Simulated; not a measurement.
# O8Cs4As2Hf2, a composed functional: a self-consistent calculation at fixed positions

Program: an electronic-structure code (development build), plane waves with its own PAW datasets. The cell is a known structure type with other elements put in, at an estimated volume. It was generated, and needn't be a real material.

## Input

Lengths are in Å, energies in eV and positions fractional. Keys for the starting density, mixing and convergence are left out.

```yaml
crystal:
  lattice:
    - [6.127226, 0.0, 0.0]
    - [3.063613, -6.284413, 0.0]
    - [0.0, 0.0, -8.42134]
  atoms:
    - { symbol: O, position: [0.3648, 0.2704, 0.3687] }
    - { symbol: O, position: [0.6352, 0.7296, 0.8687] }
    - { symbol: Cs, position: [0.3953, 0.2094, 0.0] }
    - { symbol: Cs, position: [0.6047, 0.7906, 0.5] }
    - { symbol: O, position: [0.1687, 0.6626, 0.5136] }
    - { symbol: O, position: [0.8313, 0.3374, 0.0136] }
    - { symbol: As, position: [0.3031, 0.3938, 0.5543] }
    - { symbol: As, position: [0.6969, 0.6062, 0.0543] }
    - { symbol: Hf, position: [0.7932, 0.4136, 0.7661] }
    - { symbol: Hf, position: [0.2068, 0.5864, 0.2661] }
    - { symbol: O, position: [0.1039, 0.3212, 0.6587] }
    - { symbol: O, position: [0.8961, 0.6788, 0.1587] }
    - { symbol: O, position: [0.5749, 0.3212, 0.6587] }
    - { symbol: O, position: [0.4251, 0.6788, 0.1587] }
    - { symbol: Cs, position: [0.9357, 0.1286, 0.3484] }
    - { symbol: Cs, position: [0.0643, 0.8714, 0.8484] }
kpoints:
  mp_grid: { grid: [3, 3, 2], shift: [0.0, 0.0, 0.0] }
magnetization:
  spin_polarized: false
scf:
  occupations: { method: fermi_dirac, width: 0.02 }
  lower_state_search: "off"
hamiltonian:
  pseudopotentials: { kind: paw }
  xc: { exchange: r2scan, correlation: pbe }
basis:
  ecutwfc: 500
```

## Result

- Free energy: -68480.4081 eV per cell, -4280.0255 eV per atom (its zero depends on the PAW datasets)
- Energy extrapolated to zero smearing: -68480.3934 eV per cell
- Valence electrons: 166
- k-points at the start of the run: 8
- Spin: not polarised

Electrons near each atom are the smooth valence density's integral over a sphere (radii in Å: O 0.95, Cs 1.40, As 1.40, Hf 1.40). The spheres may overlap, only waves up to 11 Å⁻¹ are summed, and the values aren't ionic charges.

| Atom | Electrons |
|---|---|
| O 1 | 5.80 |
| O 2 | 5.80 |
| Cs 3 | 6.74 |
| Cs 4 | 6.74 |
| O 5 | 5.82 |
| O 6 | 5.82 |
| As 7 | 16.36 |
| As 8 | 16.36 |
| Hf 9 | 24.61 |
| Hf 10 | 24.61 |
| O 11 | 5.88 |
| O 12 | 5.88 |
| O 13 | 5.88 |
| O 14 | 5.88 |
| Cs 15 | 6.73 |
| Cs 16 | 6.73 |

Long-wave Fourier components of the smooth valence density, as its integral over the cell times exp(-iG·r), in electrons:

| h k l | d, Å | Re | Im |
|---|---|---|---|
| 0 1 0 | 6.284 | -65.2 | 0.00 |
| 1 0 0 | 5.508 | 2.29 | 0.00 |
| 1 1 0 | 5.508 | 2.29 | 0.00 |
| 0 1 1 | 5.037 | 28.8 | 14.7 |
| 0 1 -1 | 5.037 | -28.8 | 14.7 |
| 1 0 1 | 4.609 | -33.7 | 32.5 |
| 1 0 -1 | 4.609 | 33.7 | 32.5 |
| 1 1 1 | 4.609 | 33.7 | -32.5 |
| 1 1 -1 | 4.609 | -33.7 | -32.5 |
| 0 0 2 | 4.211 | -15.0 | -7.52 |
| 0 1 2 | 3.498 | 17.5 | 16.8 |
| 0 1 -2 | 3.498 | 17.5 | -16.8 |
| 1 2 0 | 3.458 | -3.71 | 0.00 |
| 1 -1 0 | 3.458 | -3.71 | 0.00 |

This state isn't known to be the ground state.
